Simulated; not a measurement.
# Np4, PBE: a self-consistent calculation at fixed positions

Program: an electronic-structure code (development build), plane waves with its own PAW datasets. The cell matches entry 9008586 of the Crystallography Open Database, at 1.000 times its volume per atom.

## Input

Lengths are in Å, energies in eV and positions fractional. Keys for the starting density, mixing and convergence are left out.

```yaml
crystal:
  lattice:
    - [4.897, 0.0, 0.0]
    - [0.0, 4.897, 0.0]
    - [0.0, 0.0, 3.388]
  atoms:
    - { symbol: Np, position: [0.0, 0.0, 0.0] }
    - { symbol: Np, position: [0.5, 0.5, 0.0] }
    - { symbol: Np, position: [0.0, 0.5, 0.625] }
    - { symbol: Np, position: [0.5, 0.0, 0.375] }
kpoints:
  mp_grid: { grid: [4, 4, 5], shift: [0.0, 0.0, 0.5] }
magnetization:
  spin_polarized: false
scf:
  occupations: { method: fermi_dirac }
  lower_state_search: "off"
hamiltonian:
  pseudopotentials: { kind: paw }
  xc: pbe
basis:
  ecutwfc: 420
```

## Result

- Free energy: -58257.8463 eV per cell, -14564.4616 eV per atom (its zero depends on the PAW datasets)
- Energy extrapolated to zero smearing: -58257.6237 eV per cell
- Valence electrons: 60
- k-points at the start of the run: 18
- Spin: not polarised

Electrons near each atom are the smooth valence density's integral over a sphere (radii in Å: Np 1.40). The spheres may overlap, only waves up to 11 Å⁻¹ are summed, and the values aren't ionic charges.

| Atom | Electrons |
|---|---|
| Np 1 | 12.75 |
| Np 2 | 12.75 |
| Np 3 | 12.73 |
| Np 4 | 12.73 |

Long-wave Fourier components of the smooth valence density, as the integral over the cell of the density times exp(-iG·r), in electrons:

| h k l | d, Å | Re | Im |
|---|---|---|---|
| 1 1 0 | 3.463 | 0.02 | 0.00 |
| 1 -1 0 | 3.463 | 0.02 | 0.00 |
| 0 0 1 | 3.388 | 4.65 | 0.00 |
| 0 1 1 | 2.786 | 0.00 | -8.33 |
| 0 1 -1 | 2.786 | 0.00 | 8.33 |
| 1 0 1 | 2.786 | 0.00 | 8.33 |
| 1 0 -1 | 2.786 | 0.00 | -8.33 |
| 0 2 0 | 2.449 | 18.0 | 0.00 |
| 2 0 0 | 2.449 | 18.0 | 0.00 |
| 1 1 1 | 2.422 | 14.9 | 0.00 |
| 1 1 -1 | 2.422 | 14.9 | 0.00 |
| 1 -1 1 | 2.422 | 14.9 | 0.00 |
| 1 -1 -1 | 2.422 | 14.9 | 0.00 |
| 0 2 1 | 1.984 | 1.60 | 0.00 |

This state isn't known to be the ground state.
